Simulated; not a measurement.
# Sn2I2Pt4, a composed functional: a self-consistent calculation at fixed positions

Program: an electronic-structure code (development build), plane waves with its own PAW datasets. The cell is a known structure type with other elements put in, at an estimated volume. It was generated, and needn't be a real material.

## Input

Lengths are in Å, energies in eV and positions fractional. Keys for the starting density, mixing and convergence are left out.

```yaml
crystal:
  lattice:
    - [2.398679, 4.154632, 0.0]
    - [-2.398679, 4.154632, 0.0]
    - [0.0, 0.0, 9.533923]
  atoms:
    - { symbol: Sn, position: [0.0, 0.0, 0.0] }
    - { symbol: Sn, position: [0.0, 0.0, 0.5] }
    - { symbol: I, position: [0.3333, 0.3334, 0.25] }
    - { symbol: I, position: [0.6666, 0.6667, 0.75] }
    - { symbol: Pt, position: [0.3333, 0.3334, 0.59] }
    - { symbol: Pt, position: [0.6666, 0.6667, 0.09] }
    - { symbol: Pt, position: [0.3333, 0.3334, 0.91] }
    - { symbol: Pt, position: [0.6667, 0.6667, 0.41] }
kpoints:
  mp_grid: { grid: [4, 4, 2], shift: [0.0, 0.0, 0.0] }
magnetization:
  spin_polarized: false
scf:
  occupations: { method: gaussian, width: 0.0169 }
  lower_state_search: "off"
hamiltonian:
  pseudopotentials: { kind: paw }
  xc:
    exchange: { pbe: { weight: 1.0, kappa: 0.537, mu: 0.2512 } }
    correlation: lda
basis:
  ecutwfc: 420
```

## Result

- Free energy: -77965.3415 eV per cell, -9745.6677 eV per atom (its zero depends on the PAW datasets)
- Energy extrapolated to zero smearing: -77965.3401 eV per cell
- Valence electrons: 134
- k-points at the start of the run: 20
- Spin: not polarised

Electrons near each atom are the smooth valence density's integral over a sphere (radii in Å: Sn 1.40, I 1.40, Pt 1.40). The spheres may overlap, only waves up to 11 Å⁻¹ are summed, and the values aren't ionic charges.

| Atom | Electrons |
|---|---|
| Sn 1 | 12.17 |
| Sn 2 | 12.17 |
| I 3 | 15.01 |
| I 4 | 15.01 |
| Pt 5 | 16.81 |
| Pt 6 | 16.81 |
| Pt 7 | 16.81 |
| Pt 8 | 16.81 |

Long-wave Fourier components of the smooth valence density, as its integral over the cell times exp(-iG·r), in electrons:

| h k l | d, Å | Re | Im |
|---|---|---|---|
| 0 0 2 | 4.767 | 19.8 | 0.00 |
| 0 1 0 | 4.155 | -19.8 | 0.01 |
| 1 0 0 | 4.155 | -19.8 | -0.01 |
| 1 1 0 | 4.155 | -19.8 | 0.00 |
| 0 1 1 | 3.809 | 3.47 | 0.00 |
| 0 1 -1 | 3.809 | -3.47 | 0.00 |
| 1 0 1 | 3.809 | 3.47 | -0.01 |
| 1 0 -1 | 3.809 | -3.48 | 0.00 |
| 1 1 1 | 3.809 | -3.47 | 0.00 |
| 1 1 -1 | 3.809 | 3.48 | -0.01 |
| 0 1 2 | 3.132 | 17.7 | 0.00 |
| 0 1 -2 | 3.132 | 17.7 | 0.00 |
| 1 0 2 | 3.132 | 17.7 | 0.01 |
| 1 0 -2 | 3.132 | 17.7 | 0.00 |

This state isn't known to be the ground state.
